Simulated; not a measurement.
# Cl6Cr2, a composed functional: a self-consistent calculation at fixed positions

Program: an electronic-structure code (development build), plane waves with its own PAW datasets. The cell is a known structure type with other elements put in, at an estimated volume. It was generated, and needn't be a real material.

## Input

Lengths are in Å, energies in eV and positions fractional. Keys for the starting density, mixing and convergence are left out.

```yaml
crystal:
  lattice:
    - [2.96581654, 5.13225597, 0.0]
    - [2.96581654, -5.13225597, 0.0]
    - [1.93107007, 0.0, -5.85615752]
  atoms:
    - { symbol: Cl, position: [0.42689, 0.06951, 0.2248] }
    - { symbol: Cl, position: [0.93049, 0.57311, 0.7752] }
    - { symbol: Cl, position: [0.57311, 0.93049, 0.7752] }
    - { symbol: Cl, position: [0.06951, 0.42689, 0.2248] }
    - { symbol: Cl, position: [0.2147, 0.2147, 0.7737] }
    - { symbol: Cl, position: [0.7853, 0.7853, 0.2263] }
    - { symbol: Cr, position: [0.1662, 0.8338, 0.0] }
    - { symbol: Cr, position: [0.8338, 0.1662, 0.0] }
kpoints:
  mp_grid: { grid: [4, 4, 3], shift: [0.0, 0.0, 0.5] }
magnetization:
  spin_polarized: false
scf:
  occupations: { method: fermi_dirac }
  lower_state_search: "off"
hamiltonian:
  pseudopotentials: { kind: paw }
  xc: { exchange: { slater: 0.29, rpbe: 0.71 }, correlation: lyp }
basis:
  ecutwfc: 420
```

## Result

- Free energy: -13130.2583 eV per cell, -1641.2823 eV per atom (its zero depends on the PAW datasets)
- Energy extrapolated to zero smearing: -13130.0091 eV per cell
- Valence electrons: 70
- k-points at the start of the run: 17
- Spin: not polarised

Electrons near each atom are the smooth valence density's integral over a sphere (radii in Å: Cl 1.28, Cr 1.40). The spheres may overlap, only waves up to 11 Å⁻¹ are summed, and the values aren't ionic charges.

| Atom | Electrons |
|---|---|
| Cl 1 | 6.25 |
| Cl 2 | 6.25 |
| Cl 3 | 6.25 |
| Cl 4 | 6.25 |
| Cl 5 | 6.25 |
| Cl 6 | 6.25 |
| Cr 7 | 13.58 |
| Cr 8 | 13.58 |

Long-wave Fourier components of the smooth valence density, as its integral over the cell times exp(-iG·r), in electrons:

| h k l | d, Å | Re | Im |
|---|---|---|---|
| 0 0 1 | 5.856 | 29.9 | 0.00 |
| 1 -1 0 | 5.132 | -14.4 | 0.00 |
| 0 1 0 | 4.938 | 14.2 | 0.00 |
| 1 0 0 | 4.938 | 14.2 | 0.00 |
| 0 1 1 | 4.420 | 12.7 | 0.00 |
| 1 0 1 | 4.420 | 12.7 | 0.00 |
| 1 -1 1 | 3.860 | -11.0 | 0.00 |
| 1 -1 -1 | 3.860 | -11.0 | 0.00 |
| 0 1 -1 | 3.349 | 9.35 | 0.00 |
| 1 0 -1 | 3.349 | 9.35 | 0.00 |
| 0 0 2 | 2.928 | -0.74 | 0.00 |
| 1 -2 0 | 2.924 | -17.0 | 0.00 |
| 2 -1 0 | 2.924 | -17.0 | 0.00 |
| 1 1 1 | 2.921 | 17.8 | 0.00 |

This state isn't known to be the ground state.
